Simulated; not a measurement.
# Sr4Mn2O8, PBE +U: a self-consistent calculation at fixed positions

Program: an electronic-structure code (development build), plane waves with its own PAW datasets. The cell is a known structure type with other elements put in, at an estimated volume. It was generated, and needn't be a real material.

## Input

Lengths are in Å, energies in eV and positions fractional. Keys for the starting density, mixing and convergence are left out.

```yaml
crystal:
  lattice:
    - [3.93092771, 3.93092771, 0.0]
    - [-3.93092771, 3.93092771, 0.0]
    - [1.96546335, 1.96546335, -6.37611848]
  atoms:
    - { symbol: Sr, position: [0.355, 0.0, 0.29] }
    - { symbol: Sr, position: [0.855, 0.5, 0.29] }
    - { symbol: Sr, position: [0.145, 0.5, 0.71] }
    - { symbol: Sr, position: [0.645, 0.0, 0.71] }
    - { symbol: Mn, position: [0.0, 0.0, 0.0] }
    - { symbol: Mn, position: [0.5, 0.5, 0.0] }
    - { symbol: O, position: [0.25, 0.25, 0.0] }
    - { symbol: O, position: [0.75, 0.75, 0.0] }
    - { symbol: O, position: [0.25, 0.75, 0.0] }
    - { symbol: O, position: [0.75, 0.25, 0.0] }
    - { symbol: O, position: [0.152, 0.0, 0.696] }
    - { symbol: O, position: [0.652, 0.5, 0.696] }
    - { symbol: O, position: [0.348, 0.5, 0.304] }
    - { symbol: O, position: [0.848, 0.0, 0.304] }
kpoints:
  mp_grid: { grid: [4, 3, 3], shift: [0.0, 0.0, 0.5] }
magnetization:
  spin_polarized: true
scf:
  occupations: { method: fermi_dirac }
hamiltonian:
  pseudopotentials: { kind: paw }
  xc: pbe
  hubbard:
    projectors: all-electron-ortho-atomic
    sites: [{ species: Mn, l: d, u_eff: 5.9 }, { species: O, l: p, u_eff: 0.0 }]
    v: [{ species: [Mn, O], l: [d, p], v: 0.21, r_cut: 2.326 }]
basis:
  ecutwfc: 420
```

## Result

- Free energy: -26521.0866 eV per cell, -1894.3633 eV per atom (its zero depends on the PAW datasets)
- Energy extrapolated to zero smearing: -26521.0126 eV per cell
- Valence electrons: 118
- k-points at the start of the run: 14
- Spin: collinear
- Total spin moment of the cell: about 6.2 μB

Electrons near each atom are the smooth valence density's integral over a sphere (radii in Å: Sr 1.40, Mn 1.40, O 0.95). The spheres may overlap, only waves up to 11 Å⁻¹ are summed, and the values aren't ionic charges. The spin moments are the program's own, from other spheres that don't overlap.

| Atom | Electrons | Spin moment, μB |
|---|---|---|
| Sr 1 | 8.05 | 0.00 |
| Sr 2 | 8.05 | 0.00 |
| Sr 3 | 8.05 | 0.00 |
| Sr 4 | 8.05 | 0.00 |
| Mn 5 | 15.26 | 3.13 |
| Mn 6 | 15.26 | 3.13 |
| O 7 | 5.68 | -0.15 |
| O 8 | 5.68 | -0.15 |
| O 9 | 5.68 | -0.15 |
| O 10 | 5.68 | -0.15 |
| O 11 | 5.62 | -0.10 |
| O 12 | 5.62 | -0.10 |
| O 13 | 5.62 | -0.10 |
| O 14 | 5.62 | -0.10 |

Long-wave Fourier components of the smooth valence density, as its integral over the cell times exp(-iG·r), in electrons:

| h k l | d, Å | Re | Im |
|---|---|---|---|
| 0 0 1 | 6.376 | 34.2 | 0.00 |
| 1 1 0 | 3.756 | 20.2 | 0.00 |
| 1 1 1 | 3.756 | 20.2 | 0.00 |
| 1 -1 0 | 3.756 | 20.2 | 0.00 |
| 1 -1 1 | 3.756 | 20.2 | 0.00 |
| 0 0 2 | 3.188 | 7.32 | 0.00 |
| 1 1 2 | 2.886 | 19.0 | 0.00 |
| 1 1 -1 | 2.886 | 19.0 | 0.00 |
| 1 -1 2 | 2.886 | 19.0 | 0.00 |
| 1 -1 -1 | 2.886 | 19.0 | 0.00 |
| 0 2 0 | 2.780 | 36.4 | 0.00 |
| 2 0 1 | 2.780 | 36.4 | 0.00 |
| 0 2 1 | 2.548 | -6.88 | 0.00 |
| 0 2 -1 | 2.548 | -6.88 | 0.00 |

This state isn't known to be the ground state.
